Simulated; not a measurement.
# PdI2Cs2Br4, PBE: a self-consistent calculation at fixed positions

Program: an electronic-structure code (development build), plane waves with its own PAW datasets. The cell is strained, with displaced atoms. It was generated, and needn't be a real material.

## Input

Lengths are in Å, energies in eV and positions fractional. Keys for the starting density, mixing and convergence are left out.

```yaml
crystal:
  lattice:
    - [-4.40794, 4.313049, 4.661395]
    - [4.159545, -4.331435, 4.446467]
    - [4.366297, 4.289792, -4.678575]
  atoms:
    - { symbol: Pd, position: [0.018566, 0.003204, 0.031823] }
    - { symbol: I, position: [0.35557, 0.343194, 0.005462] }
    - { symbol: I, position: [0.648074, 0.648063, 0.000927] }
    - { symbol: Cs, position: [0.785882, 0.22592, 0.500146] }
    - { symbol: Cs, position: [0.248019, 0.734061, 0.486924] }
    - { symbol: Br, position: [0.201045, 0.176429, 0.402747] }
    - { symbol: Br, position: [0.214994, 0.825427, 0.99599] }
    - { symbol: Br, position: [0.796335, 0.802054, 0.589924] }
    - { symbol: Br, position: [0.844476, 0.201253, 0.010827] }
kpoints:
  mp_grid: { grid: [3, 3, 3], shift: [0.5, 0.5, 0.5] }
magnetization:
  spin_polarized: false
scf:
  occupations: { method: fermi_dirac }
  lower_state_search: "off"
hamiltonian:
  pseudopotentials: { kind: paw }
  xc: pbe
basis:
  ecutwfc: 420
```

## Result

- Free energy: -44480.5655 eV per cell, -4942.2851 eV per atom (its zero depends on the PAW datasets)
- Energy extrapolated to zero smearing: -44480.5635 eV per cell
- Valence electrons: 98
- k-points at the start of the run: 14
- Spin: not polarised

Electrons near each atom are the smooth valence density's integral over a sphere (radii in Å: Pd 1.40, I 1.40, Cs 1.40, Br 1.40). The spheres may overlap, only waves up to 11 Å⁻¹ are summed, and the values aren't ionic charges.

| Atom | Electrons |
|---|---|
| Pd 1 | 17.63 |
| I 2 | 15.03 |
| I 3 | 15.03 |
| Cs 4 | 6.68 |
| Cs 5 | 6.68 |
| Br 6 | 6.25 |
| Br 7 | 6.20 |
| Br 8 | 6.04 |
| Br 9 | 6.24 |

Long-wave Fourier components of the smooth valence density, as its integral over the cell times exp(-iG·r), in electrons:

| h k l | d, Å | Re | Im |
|---|---|---|---|
| 1 0 -1 | 6.393 | 4.66 | 0.55 |
| 0 1 -1 | 6.264 | 5.32 | 1.75 |
| 1 0 0 | 6.237 | 7.44 | -2.60 |
| 1 -1 0 | 6.082 | 35.9 | 0.47 |
| 0 1 0 | 6.055 | 8.06 | -0.77 |
| 0 0 1 | 6.022 | 33.7 | -4.74 |
| 1 1 -1 | 4.549 | 14.3 | -0.99 |
| 1 -1 1 | 4.301 | 34.6 | -6.47 |
| 1 -1 -1 | 4.258 | 35.4 | -0.60 |
| 2 0 -1 | 3.707 | 17.2 | -0.62 |
| 1 1 -2 | 3.705 | 14.2 | 0.58 |
| 2 -1 -1 | 3.592 | -3.65 | 1.28 |
| 0 2 -1 | 3.582 | 14.8 | 4.69 |
| 2 -1 0 | 3.576 | -9.17 | 0.67 |

This state isn't known to be the ground state.
